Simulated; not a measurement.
# ReO6Sr2Zn, a composed functional +U: a self-consistent calculation at fixed positions

Program: an electronic-structure code (development build), plane waves with its own PAW datasets. The cell is strained, with displaced atoms. It was generated, and needn't be a real material.

## Input

Lengths are in Å, energies in eV and positions fractional. Keys for the starting density, mixing and convergence are left out.

```yaml
crystal:
  lattice:
    - [-0.129203, 5.664696, -0.054503]
    - [5.74004, -0.129203, 0.014661]
    - [2.794899, 2.806853, -4.148576]
  atoms:
    - { symbol: Re, position: [0.525926, 0.535997, 0.967156] }
    - { symbol: O, position: [0.241978, 0.254665, 0.495737] }
    - { symbol: O, position: [0.734595, 0.729984, 0.537911] }
    - { symbol: O, position: [0.209906, 0.282049, 0.016244] }
    - { symbol: O, position: [0.309466, 0.765879, 0.98637] }
    - { symbol: O, position: [0.76672, 0.693366, 0.028051] }
    - { symbol: O, position: [0.730363, 0.231399, 0.991716] }
    - { symbol: Sr, position: [0.734557, 0.232811, 0.511503] }
    - { symbol: Sr, position: [0.237253, 0.762858, 0.512454] }
    - { symbol: Zn, position: [0.988388, 0.013378, 0.004348] }
kpoints:
  mp_grid: { grid: [4, 4, 4], shift: [0.0, 0.0, 0.0] }
magnetization:
  spin_polarized: false
scf:
  occupations: { method: tetrahedron }
  lower_state_search: "off"
hamiltonian:
  pseudopotentials: { kind: paw }
  xc: { exchange: r2scan, correlation: pbe }
  hubbard: { projectors: atomic, sites: [{ species: Re, l: d, u_eff: 0.97 }] }
basis:
  ecutwfc: 500
```

## Result

- Free energy: -24730.8164 eV per cell, -2473.0816 eV per atom (its zero depends on the PAW datasets)
- Valence electrons: 83
- k-points at the start of the run: 36
- Spin: not polarised

Electrons near each atom are the smooth valence density's integral over a sphere (radii in Å: Re 1.40, O 0.95, Sr 1.40, Zn 1.40). The spheres may overlap, only waves up to 11 Å⁻¹ are summed, and the values aren't ionic charges.

| Atom | Electrons |
|---|---|
| Re 1 | 14.57 |
| O 2 | 5.67 |
| O 3 | 5.84 |
| O 4 | 5.70 |
| O 5 | 5.77 |
| O 6 | 5.79 |
| O 7 | 5.70 |
| Sr 8 | 7.99 |
| Sr 9 | 7.96 |
| Zn 10 | 11.55 |

Eigenvalues of the Hubbard occupation matrices (for one spin):

- Re 1 5d: 0.57 0.60 0.64 0.65 0.75

Long-wave Fourier components of the smooth valence density, as its integral over the cell times exp(-iG·r), in electrons:

| h k l | d, Å | Re | Im |
|---|---|---|---|
| 0 1 0 | 4.720 | -2.20 | 1.06 |
| 1 0 1 | 4.710 | -2.33 | 0.14 |
| 0 1 1 | 4.701 | -4.71 | -0.52 |
| 1 0 0 | 4.627 | -1.99 | 2.82 |
| 0 0 1 | 4.128 | 17.9 | 3.19 |
| 1 -1 0 | 4.123 | 16.9 | 2.87 |
| 1 1 1 | 3.940 | 17.0 | -2.92 |
| 1 -1 1 | 2.942 | 14.9 | 3.35 |
| 1 -1 -1 | 2.893 | 15.0 | 3.44 |
| 0 2 1 | 2.868 | 16.5 | -4.81 |
| 1 1 2 | 2.865 | 15.5 | 1.32 |
| 1 1 0 | 2.836 | 14.4 | -5.40 |
| 2 0 1 | 2.830 | 17.1 | 2.62 |
| 1 -2 0 | 2.494 | -6.06 | 0.26 |

This state isn't known to be the ground state.
